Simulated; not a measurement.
# Gd2Ru4Si2C2, r2SCAN: a self-consistent calculation at fixed positions

Program: an electronic-structure code (development build), plane waves with its own PAW datasets. The cell is disordered. It was generated, and needn't be a real material.

## Input

Lengths are in Å, energies in eV and positions fractional. Keys for the starting density, mixing and convergence are left out.

```yaml
crystal:
  lattice:
    - [5.143513, 0.124445, 0.179467]
    - [0.332224, 5.376977, 0.719284]
    - [0.276215, -0.202349, 6.006791]
  atoms:
    - { symbol: Gd, position: [0.969227, 0.580063, 0.043893] }
    - { symbol: Gd, position: [0.830413, 0.729426, 0.541263] }
    - { symbol: Ru, position: [0.131716, 0.112072, 0.292851] }
    - { symbol: Ru, position: [0.655229, 0.062491, 0.160004] }
    - { symbol: Ru, position: [0.463539, 0.484954, 0.308171] }
    - { symbol: Ru, position: [0.240964, 0.262045, 0.674586] }
    - { symbol: Si, position: [0.48153, 0.526439, 0.891267] }
    - { symbol: Si, position: [0.769076, 0.145673, 0.76177] }
    - { symbol: C, position: [0.419767, 0.893539, 0.801515] }
    - { symbol: C, position: [0.345324, 0.826792, 0.096527] }
kpoints:
  mp_grid: { grid: [4, 4, 3], shift: [0.0, 0.5, 0.0] }
magnetization:
  spin_polarized: false
scf:
  occupations: { method: cold, width: 0.0122 }
hamiltonian:
  pseudopotentials: { kind: paw }
  xc: r2scan
basis:
  ecutwfc: 500
```

## Result

- Free energy: -44015.6156 eV per cell, -4401.5616 eV per atom (its zero depends on the PAW datasets)
- Energy extrapolated to zero smearing: -44015.6156 eV per cell
- Valence electrons: 116
- k-points at the start of the run: 24
- Spin: not polarised

Electrons near each atom are the smooth valence density's integral over a sphere (radii in Å: Gd 1.40, Ru 1.40, Si 1.40, C 1.06). The spheres may overlap, only waves up to 11 Å⁻¹ are summed, and the values aren't ionic charges.

| Atom | Electrons |
|---|---|
| Gd 1 | 16.06 |
| Gd 2 | 16.03 |
| Ru 3 | 15.08 |
| Ru 4 | 15.20 |
| Ru 5 | 15.20 |
| Ru 6 | 15.16 |
| Si 7 | 3.86 |
| Si 8 | 3.41 |
| C 9 | 3.60 |
| C 10 | 3.73 |

Long-wave Fourier components of the smooth valence density, as the integral over the cell of the density times exp(-iG·r), in electrons:

| h k l | d, Å | Re | Im |
|---|---|---|---|
| 0 0 1 | 5.970 | -1.21 | -20.1 |
| 0 1 0 | 5.389 | -3.42 | -3.61 |
| 1 0 0 | 5.114 | 3.65 | -1.64 |
| 0 1 1 | 4.204 | -3.14 | -1.98 |
| 1 0 1 | 4.029 | 4.58 | 8.01 |
| 1 1 0 | 3.872 | -22.6 | 7.85 |
| 0 1 -1 | 3.823 | 1.53 | 5.46 |
| 1 0 -1 | 3.754 | -3.13 | -1.91 |
| 1 -1 0 | 3.566 | 19.4 | -4.72 |
| 1 1 1 | 3.447 | 3.53 | -13.2 |
| 1 1 -1 | 3.081 | -0.29 | 19.5 |
| 1 -1 -1 | 3.079 | -35.1 | 1.81 |
| 1 -1 1 | 3.044 | -30.9 | 2.87 |
| 0 0 2 | 2.985 | -9.01 | -15.6 |

This state isn't known to be the ground state. Spin polarisation was switched off, and a magnetic state may lie much lower.
